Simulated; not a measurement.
# Ag10Eu2, PBE: a self-consistent calculation at fixed positions

Program: an electronic-structure code (development build), plane waves with its own PAW datasets. The cell matches entry 2105375 of the Crystallography Open Database, at 0.974 times its volume per atom.

## Input

Lengths are in Å, energies in eV and positions fractional. Keys for the starting density, mixing and convergence are left out.

```yaml
crystal:
  lattice:
    - [5.5707651, 0.0, 4.60313447]
    - [-2.78538255, 4.82442472, 0.0]
    - [5.5707651, 0.0, -4.60313447]
  atoms:
    - { symbol: Ag, position: [0.16665, 0.6667, 0.16665] }
    - { symbol: Ag, position: [0.66665, 0.6667, 0.66665] }
    - { symbol: Ag, position: [0.3333, 0.3333, 0.3333] }
    - { symbol: Ag, position: [0.8333, 0.3333, 0.8333] }
    - { symbol: Ag, position: [0.0, 0.0, 0.5] }
    - { symbol: Ag, position: [0.5, 0.0, 0.0] }
    - { symbol: Ag, position: [0.0, 0.5, 0.5] }
    - { symbol: Ag, position: [0.5, 0.5, 0.0] }
    - { symbol: Ag, position: [0.25, 0.5, 0.75] }
    - { symbol: Ag, position: [0.75, 0.5, 0.25] }
    - { symbol: Eu, position: [0.0, 0.0, 0.0] }
    - { symbol: Eu, position: [0.5, 0.0, 0.5] }
kpoints:
  mp_grid: { grid: [3, 4, 3], shift: [0.0, 0.5, 0.0] }
magnetization:
  spin_polarized: true
scf:
  occupations: { method: fermi_dirac, width: 0.0295 }
hamiltonian:
  pseudopotentials: { kind: paw }
  xc: pbe
basis:
  ecutwfc: 420
```

## Result

- Free energy: -93440.6067 eV per cell, -7786.7172 eV per atom (its zero depends on the PAW datasets)
- Energy extrapolated to zero smearing: -93440.5999 eV per cell
- Valence electrons: 224
- k-points at the start of the run: 12
- Spin: collinear

Electrons near each atom are the smooth valence density's integral over a sphere (radii in Å: Ag 1.40, Eu 1.40). The spheres may overlap, only waves up to 11 Å⁻¹ are summed, and the values aren't ionic charges. The spin moments are the program's own, from other spheres that don't overlap.

| Atom | Electrons | Spin moment, μB |
|---|---|---|
| Ag 1 | 18.14 | 0.01 |
| Ag 2 | 18.14 | 0.01 |
| Ag 3 | 18.14 | 0.01 |
| Ag 4 | 18.14 | 0.01 |
| Ag 5 | 18.16 | 0.01 |
| Ag 6 | 18.16 | 0.01 |
| Ag 7 | 18.16 | 0.01 |
| Ag 8 | 18.16 | 0.01 |
| Ag 9 | 18.15 | 0.01 |
| Ag 10 | 18.15 | 0.01 |
| Eu 11 | 14.75 | 6.82 |
| Eu 12 | 14.75 | 6.82 |

Long-wave Fourier components of the smooth valence density, as its integral over the cell times exp(-iG·r), in electrons:

| h k l | d, Å | Re | Im |
|---|---|---|---|
| 0 1 0 | 4.824 | -37.9 | 0.00 |
| 1 0 1 | 4.824 | -38.0 | -0.01 |
| 1 -1 1 | 4.824 | -37.9 | -0.01 |
| 1 0 -1 | 4.603 | -5.79 | 0.00 |
| 1 1 -1 | 3.330 | 21.2 | 0.00 |
| 1 -1 -1 | 3.330 | 21.2 | 0.00 |
| 0 0 2 | 3.330 | 21.2 | -0.01 |
| 0 1 -2 | 3.330 | 21.2 | 0.01 |
| 2 0 0 | 3.330 | 21.2 | -0.01 |
| 2 -1 0 | 3.330 | 21.2 | -0.01 |
| 1 1 1 | 2.785 | 41.9 | 0.01 |
| 1 -2 1 | 2.785 | 41.9 | 0.01 |
| 2 -1 2 | 2.785 | 41.9 | 0.03 |
| 0 2 0 | 2.412 | 57.3 | 0.00 |

This state isn't known to be the ground state.
